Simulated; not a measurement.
# Pb2CoTeO6, LDA +U: a self-consistent calculation at fixed positions

Program: an electronic-structure code (development build), plane waves with its own PAW datasets. The cell is disordered. It was generated, and needn't be a real material.

## Input

Lengths are in Å, energies in eV and positions fractional. Keys for the starting density, mixing and convergence are left out.

```yaml
crystal:
  lattice:
    - [4.673518, 0.187587, -0.76326]
    - [-0.613005, 5.482461, 0.735386]
    - [1.005976, -0.132544, 5.104511]
  atoms:
    - { symbol: Pb, position: [0.460517, 0.269698, 0.078232], spin: 0.0 }
    - { symbol: Pb, position: [0.224164, 0.754063, 0.027053], spin: 0.0 }
    - { symbol: Co, position: [0.490902, 0.058181, 0.595424], spin: 3.0 }
    - { symbol: Te, position: [0.010849, 0.348539, 0.697033], spin: 0.0 }
    - { symbol: O, position: [0.016438, 0.056404, 0.352524], spin: 0.0 }
    - { symbol: O, position: [0.166871, 0.744906, 0.498149], spin: 0.0 }
    - { symbol: O, position: [0.767642, 0.67377, 0.473259], spin: 0.0 }
    - { symbol: O, position: [0.921739, 0.917155, 0.694538], spin: 0.0 }
    - { symbol: O, position: [0.699144, 0.902169, 0.193735], spin: 0.0 }
    - { symbol: O, position: [0.698254, 0.634573, 0.837836], spin: 0.0 }
kpoints:
  mp_grid: { grid: [4, 3, 4], shift: [0.0, 0.5, 0.0] }
magnetization:
  spin_polarized: true
scf:
  occupations: { method: fermi_dirac }
hamiltonian:
  pseudopotentials: { kind: paw }
  xc: lda
  hubbard:
    projectors: all-electron-ortho-atomic
    sites: [{ species: Co, l: d, u_eff: 2.29 }]
basis:
  ecutwfc: 420
```

## Result

- Free energy: -38401.7830 eV per cell, -3840.1783 eV per atom (its zero depends on the PAW datasets)
- Energy extrapolated to zero smearing: -38401.6741 eV per cell
- Valence electrons: 97
- k-points at the start of the run: 26
- Spin: collinear
- Total spin moment of the cell: about 0.6 μB

Electrons near each atom are the smooth valence density's integral over a sphere (radii in Å: Pb 1.40, Co 1.39, Te 1.40, O 0.95). The spheres may overlap, only waves up to 11 Å⁻¹ are summed, and the values aren't ionic charges. The spin moments are the program's own, from other spheres that don't overlap.

| Atom | Electrons | Spin moment, μB |
|---|---|---|
| Pb 1 | 12.05 | -0.01 |
| Pb 2 | 11.97 | -0.01 |
| Co 3 | 16.14 | 1.88 |
| Te 4 | 13.96 | 0.00 |
| O 5 | 5.36 | -0.11 |
| O 6 | 5.42 | -0.29 |
| O 7 | 5.29 | -0.48 |
| O 8 | 5.40 | -0.12 |
| O 9 | 5.36 | -0.09 |
| O 10 | 5.41 | -0.06 |

Eigenvalues of the Hubbard occupation matrices (spin up; spin down):

- Co 3 3d: 0.95 0.96 0.97 0.98 0.98; 0.13 0.14 0.77 0.90 0.94

Long-wave Fourier components of the smooth valence density, as its integral over the cell times exp(-iG·r), in electrons:

| h k l | d, Å | Re | Im |
|---|---|---|---|
| 0 1 0 | 5.522 | 13.5 | 2.19 |
| 0 0 1 | 5.182 | -7.30 | 13.0 |
| 1 0 0 | 4.716 | -1.21 | -1.99 |
| 0 1 1 | 3.953 | -6.21 | -2.15 |
| 1 -1 0 | 3.765 | -8.71 | -7.52 |
| 0 1 -1 | 3.625 | -16.3 | 5.91 |
| 1 0 1 | 3.559 | -9.42 | -0.24 |
| 1 1 0 | 3.430 | -11.7 | 6.90 |
| 1 0 -1 | 3.421 | -3.88 | -12.1 |
| 1 -1 -1 | 3.086 | 7.50 | 7.26 |
| 1 -1 1 | 3.007 | 2.92 | -10.2 |
| 1 1 1 | 2.976 | 21.4 | -7.12 |
| 0 2 0 | 2.761 | -7.64 | -0.85 |
| 1 1 -1 | 2.758 | 4.16 | 15.6 |

This state isn't known to be the ground state.
